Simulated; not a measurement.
# Ru6Ge6Pr6, PBE: a self-consistent calculation at fixed positions

Program: an electronic-structure code (development build), plane waves with its own PAW datasets. The cell is a slab in vacuum. It was generated, and needn't be a real material.

## Input

Lengths are in Å, energies in eV and positions fractional. Keys for the starting density, mixing and convergence are left out.

```yaml
crystal:
  lattice:
    - [4.13892, 0.0, 0.0]
    - [-0.11849, 4.066896, 0.0]
    - [0.0, 0.0, 27.497179]
  atoms:
    - { symbol: Ru, position: [0.027739, 0.98491, 0.122204] }
    - { symbol: Ru, position: [0.000284, 0.986081, 0.368396] }
    - { symbol: Ru, position: [0.020248, 0.985632, 0.616969] }
    - { symbol: Ru, position: [0.503112, 0.492702, 0.123992] }
    - { symbol: Ru, position: [0.502762, 0.499747, 0.365184] }
    - { symbol: Ru, position: [0.512317, 0.477021, 0.614112] }
    - { symbol: Ge, position: [0.005583, 0.488456, 0.080599] }
    - { symbol: Ge, position: [0.010145, 0.482186, 0.325415] }
    - { symbol: Ge, position: [0.986502, 0.499786, 0.570869] }
    - { symbol: Ge, position: [0.504469, 0.977427, 0.166897] }
    - { symbol: Ge, position: [0.489651, 0.989668, 0.407782] }
    - { symbol: Ge, position: [0.497818, 0.982368, 0.657325] }
    - { symbol: Pr, position: [0.00151, 0.464601, 0.203929] }
    - { symbol: Pr, position: [0.020627, 0.499681, 0.447769] }
    - { symbol: Pr, position: [0.012601, 0.479754, 0.693703] }
    - { symbol: Pr, position: [0.514461, 0.02955, 0.040749] }
    - { symbol: Pr, position: [0.482289, 0.985987, 0.289746] }
    - { symbol: Pr, position: [0.510917, 0.949134, 0.534521] }
kpoints:
  mp_grid: { grid: [4, 5, 1], shift: [0.0, 0.5, 0.0] }
magnetization:
  spin_polarized: false
scf:
  occupations: { method: fermi_dirac }
  lower_state_search: "off"
hamiltonian:
  pseudopotentials: { kind: paw }
  xc: pbe
basis:
  ecutwfc: 420
```

## Result

- Free energy: -102653.2849 eV per cell, -5702.9603 eV per atom (its zero depends on the PAW datasets)
- Energy extrapolated to zero smearing: -102652.0407 eV per cell
- Valence electrons: 258
- k-points at the start of the run: 11
- Spin: not polarised

Electrons near each atom are the smooth valence density's integral over a sphere (radii in Å: Ru 1.40, Ge 1.40, Pr 1.40). The spheres may overlap, only waves up to 11 Å⁻¹ are summed, and the values aren't ionic charges.

| Atom | Electrons |
|---|---|
| Ru 1 | 15.64 |
| Ru 2 | 15.73 |
| Ru 3 | 15.67 |
| Ru 4 | 15.64 |
| Ru 5 | 15.74 |
| Ru 6 | 15.66 |
| Ge 7 | 13.74 |
| Ge 8 | 13.82 |
| Ge 9 | 13.71 |
| Ge 10 | 13.73 |
| Ge 11 | 13.82 |
| Ge 12 | 13.80 |
| Pr 13 | 10.55 |
| Pr 14 | 10.55 |
| Pr 15 | 10.57 |
| Pr 16 | 10.51 |
| Pr 17 | 10.60 |
| Pr 18 | 10.54 |

Long-wave Fourier components of the smooth valence density, as the integral over the cell of the density times exp(-iG·r), in electrons:

| h k l | d, Å | Re | Im |
|---|---|---|---|
| 0 0 1 | 27.497 | -57.7 | -63.3 |
| 0 0 2 | 13.749 | 3.50 | -66.9 |
| 0 0 3 | 9.166 | 35.7 | -24.6 |
| 0 0 4 | 6.874 | -94.7 | -16.1 |
| 0 0 5 | 5.499 | 11.2 | 19.1 |
| 0 0 6 | 4.583 | 2.48 | 5.43 |
| 1 0 0 | 4.137 | -0.27 | -4.43 |
| 1 0 1 | 4.091 | -3.84 | 2.02 |
| 1 0 -1 | 4.091 | 1.39 | -1.01 |
| 0 1 0 | 4.067 | -0.43 | 1.46 |
| 0 1 1 | 4.023 | 1.34 | -5.19 |
| 0 1 -1 | 4.023 | 1.72 | -3.90 |
| 1 0 2 | 3.962 | -0.39 | 1.53 |
| 1 0 -2 | 3.962 | -1.07 | 2.21 |

This state isn't known to be the ground state. Spin polarisation was switched off, and a magnetic state may lie much lower.
